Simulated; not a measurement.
# La3Os2O10, PBE: a self-consistent calculation at fixed positions

Program: an electronic-structure code (development build), plane waves with its own PAW datasets. The cell is a slab in vacuum. It was generated, and needn't be a real material.

## Input

Lengths are in Å, energies in eV and positions fractional. Keys for the starting density, mixing and convergence are left out.

```yaml
crystal:
  lattice:
    - [5.531938, 0.0, 0.0]
    - [0.138924, 5.763633, 0.0]
    - [0.0, 0.0, 22.17724592]
  atoms:
    - { symbol: La, position: [0.707731, 0.769311, 0.53337279] }
    - { symbol: La, position: [0.273689, 0.816817, 0.38829295] }
    - { symbol: La, position: [0.797415, 0.29972, 0.38387038] }
    - { symbol: Os, position: [0.277736, 0.334148, 0.47902758] }
    - { symbol: Os, position: [0.116038, 0.184566, 0.58508259] }
    - { symbol: O, position: [0.017045, 0.08239, 0.5039722] }
    - { symbol: O, position: [0.362268, 0.462006, 0.56642957] }
    - { symbol: O, position: [0.515926, 0.090051, 0.47015223] }
    - { symbol: O, position: [0.363777, 0.96752, 0.59733111] }
    - { symbol: O, position: [0.872642, 0.443722, 0.60005] }
    - { symbol: O, position: [0.039085, 0.544888, 0.4709353] }
    - { symbol: O, position: [0.521202, 0.55358, 0.45339289] }
    - { symbol: O, position: [0.891658, 0.962908, 0.61672428] }
    - { symbol: O, position: [0.237628, 0.249915, 0.39339286] }
    - { symbol: O, position: [0.857077, 0.851161, 0.38327573] }
kpoints:
  mp_grid: { grid: [3, 3, 1], shift: [0.0, 0.0, 0.0] }
magnetization:
  spin_polarized: false
scf:
  occupations: { method: fermi_dirac }
  lower_state_search: "off"
hamiltonian:
  pseudopotentials: { kind: paw }
  xc: pbe
efield:
  axis: 3
  dipole_correction: true
basis:
  ecutwfc: 420
```

## Result

- Free energy: -47195.0182 eV per cell, -3146.3345 eV per atom (its zero depends on the PAW datasets)
- Energy extrapolated to zero smearing: -47194.8641 eV per cell
- Valence electrons: 125
- k-points at the start of the run: 5
- Spin: not polarised

Electrons near each atom are the smooth valence density's integral over a sphere (radii in Å: La 1.40, Os 1.40, O 0.95). The spheres may overlap, only waves up to 11 Å⁻¹ are summed, and the values aren't ionic charges.

| Atom | Electrons |
|---|---|
| La 1 | 8.12 |
| La 2 | 8.18 |
| La 3 | 8.08 |
| Os 4 | 15.76 |
| Os 5 | 15.16 |
| O 6 | 5.62 |
| O 7 | 5.51 |
| O 8 | 5.68 |
| O 9 | 5.57 |
| O 10 | 5.48 |
| O 11 | 5.77 |
| O 12 | 5.72 |
| O 13 | 5.55 |
| O 14 | 5.68 |
| O 15 | 5.53 |

Long-wave Fourier components of the smooth valence density, as its integral over the cell times exp(-iG·r), in electrons:

| h k l | d, Å | Re | Im |
|---|---|---|---|
| 0 0 1 | 22.177 | -108 | -3.85 |
| 0 0 2 | 11.089 | 66.1 | 3.78 |
| 0 0 3 | 7.392 | -18.7 | -0.06 |
| 0 1 0 | 5.764 | 2.90 | -20.1 |
| 0 1 1 | 5.578 | 2.25 | 22.4 |
| 0 1 -1 | 5.578 | -3.17 | 14.1 |
| 0 0 4 | 5.544 | -14.8 | -3.32 |
| 1 0 0 | 5.530 | 11.3 | -16.9 |
| 1 0 1 | 5.366 | -7.86 | 21.0 |
| 1 0 -1 | 5.366 | -8.07 | 11.6 |
| 0 1 2 | 5.114 | -9.50 | -20.6 |
| 0 1 -2 | 5.114 | -1.18 | -6.42 |
| 1 0 2 | 4.949 | -0.03 | -22.3 |
| 1 0 -2 | 4.949 | -0.17 | -5.99 |

This state isn't known to be the ground state.
